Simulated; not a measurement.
# V2Ti2O6, a composed functional: a self-consistent calculation at fixed positions

Program: an electronic-structure code (development build), plane waves with its own PAW datasets. The cell is a known structure type with other elements put in, at an estimated volume. It was generated, and needn't be a real material.

## Input

Lengths are in Å, energies in eV and positions fractional. Keys for the starting density, mixing and convergence are left out.

```yaml
crystal:
  lattice:
    - [5.23894477, 0.0, 0.0]
    - [-2.61947289, 4.53706141, 0.0]
    - [-2.61947289, 1.51235043, 4.83030122]
  atoms:
    - { symbol: V, position: [0.35605, 0.64395, 0.06815] }
    - { symbol: V, position: [0.64395, 0.35605, 0.93185] }
    - { symbol: Ti, position: [0.14676, 0.85324, 0.44028] }
    - { symbol: Ti, position: [0.85324, 0.14676, 0.55972] }
    - { symbol: O, position: [0.56275, 0.77953, 0.73437] }
    - { symbol: O, position: [0.22047, 0.04885, 0.73437] }
    - { symbol: O, position: [0.95115, 0.43725, 0.73437] }
    - { symbol: O, position: [0.43725, 0.22047, 0.26563] }
    - { symbol: O, position: [0.77953, 0.95115, 0.26563] }
    - { symbol: O, position: [0.04885, 0.56275, 0.26563] }
kpoints:
  mp_grid: { grid: [4, 4, 4], shift: [0.0, 0.0, 0.0] }
magnetization:
  spin_polarized: false
scf:
  occupations: { method: fermi_dirac }
  lower_state_search: "off"
hamiltonian:
  pseudopotentials: { kind: paw }
  xc: { exchange: r2scan, correlation: pbe }
basis:
  ecutwfc: 500
```

## Result

- Free energy: -14264.0213 eV per cell, -1426.4021 eV per atom (its zero depends on the PAW datasets)
- Energy extrapolated to zero smearing: -14263.9281 eV per cell
- Valence electrons: 86
- k-points at the start of the run: 14
- Spin: not polarised

Electrons near each atom are the smooth valence density's integral over a sphere (radii in Å: V 1.40, Ti 1.40, O 0.95). The spheres may overlap, only waves up to 11 Å⁻¹ are summed, and the values aren't ionic charges.

| Atom | Electrons |
|---|---|
| V 1 | 11.93 |
| V 2 | 11.93 |
| Ti 3 | 11.57 |
| Ti 4 | 11.57 |
| O 5 | 5.75 |
| O 6 | 5.75 |
| O 7 | 5.75 |
| O 8 | 5.75 |
| O 9 | 5.75 |
| O 10 | 5.75 |

Long-wave Fourier components of the smooth valence density, as its integral over the cell times exp(-iG·r), in electrons:

| h k l | d, Å | Re | Im |
|---|---|---|---|
| 0 0 1 | 4.830 | -1.51 | 0.00 |
| 1 0 0 | 4.330 | 0.62 | 0.00 |
| 0 1 0 | 4.330 | 0.62 | 0.00 |
| 1 -1 -1 | 4.330 | 0.62 | 0.00 |
| 0 1 1 | 3.845 | -12.3 | 0.00 |
| 1 0 -1 | 3.845 | -12.3 | 0.00 |
| 1 -1 0 | 3.845 | -12.3 | 0.00 |
| 0 1 -1 | 2.831 | -23.3 | 0.00 |
| 1 0 1 | 2.831 | -23.3 | 0.00 |
| 1 -1 -2 | 2.831 | -23.3 | 0.00 |
| 1 1 0 | 2.619 | 15.9 | 0.00 |
| 1 -2 -1 | 2.619 | 15.9 | 0.00 |
| 2 -1 -1 | 2.619 | 15.9 | 0.00 |
| 0 1 2 | 2.442 | 0.24 | 0.00 |

This state isn't known to be the ground state.
